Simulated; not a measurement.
# Re4Si4, PBE: a self-consistent calculation at fixed positions

Program: an electronic-structure code (development build), plane waves with its own PAW datasets. The cell is strained, with displaced atoms. It was generated, and needn't be a real material.

## Input

Lengths are in Å, energies in eV and positions fractional. Keys for the starting density, mixing and convergence are left out.

```yaml
crystal:
  lattice:
    - [4.785397, 0.167232, 0.023272]
    - [0.167232, 4.694537, 0.097501]
    - [0.023272, 0.097501, 4.781421]
  atoms:
    - { symbol: Re, position: [0.14128, 0.152537, 0.14302] }
    - { symbol: Re, position: [0.363651, 0.871404, 0.653295] }
    - { symbol: Re, position: [0.641105, 0.358153, 0.849255] }
    - { symbol: Re, position: [0.839376, 0.635737, 0.354997] }
    - { symbol: Si, position: [0.841449, 0.826041, 0.849834] }
    - { symbol: Si, position: [0.648278, 0.164979, 0.353159] }
    - { symbol: Si, position: [0.364799, 0.6647, 0.143407] }
    - { symbol: Si, position: [0.173897, 0.345201, 0.632766] }
kpoints:
  mp_grid: { grid: [4, 4, 4], shift: [0.5, 0.5, 0.0] }
magnetization:
  spin_polarized: false
scf:
  occupations: { method: fermi_dirac }
  lower_state_search: "off"
hamiltonian:
  pseudopotentials: { kind: paw }
  xc: pbe
basis:
  ecutwfc: 420
```

## Result

- Free energy: -46016.8206 eV per cell, -5752.1026 eV per atom (its zero depends on the PAW datasets)
- Energy extrapolated to zero smearing: -46016.7395 eV per cell
- Valence electrons: 76
- k-points at the start of the run: 32
- Spin: not polarised

Electrons near each atom are the smooth valence density's integral over a sphere (radii in Å: Re 1.40, Si 1.40). The spheres may overlap, only waves up to 11 Å⁻¹ are summed, and the values aren't ionic charges.

| Atom | Electrons |
|---|---|
| Re 1 | 13.94 |
| Re 2 | 14.11 |
| Re 3 | 14.10 |
| Re 4 | 14.08 |
| Si 5 | 4.00 |
| Si 6 | 4.12 |
| Si 7 | 4.11 |
| Si 8 | 4.18 |

Long-wave Fourier components of the smooth valence density, as the integral over the cell of the density times exp(-iG·r), in electrons:

| h k l | d, Å | Re | Im |
|---|---|---|---|
| 0 0 1 | 4.778 | 0.10 | 0.64 |
| 1 0 0 | 4.776 | -2.09 | 1.07 |
| 0 1 0 | 4.683 | -0.48 | -1.25 |
| 1 1 0 | 3.468 | -1.80 | -17.5 |
| 0 1 1 | 3.415 | -0.23 | -12.9 |
| 1 0 1 | 3.391 | 1.14 | -16.6 |
| 1 0 -1 | 3.365 | 0.01 | 14.7 |
| 0 1 -1 | 3.279 | 0.23 | -14.8 |
| 1 -1 0 | 3.232 | 0.96 | -14.9 |
| 1 1 1 | 2.855 | 7.63 | 12.9 |
| 1 1 -1 | 2.760 | 8.57 | -11.9 |
| 1 -1 -1 | 2.706 | 6.04 | 13.5 |
| 1 -1 1 | 2.649 | 7.84 | -12.0 |
| 0 0 2 | 2.389 | -7.35 | 0.03 |

This state isn't known to be the ground state.
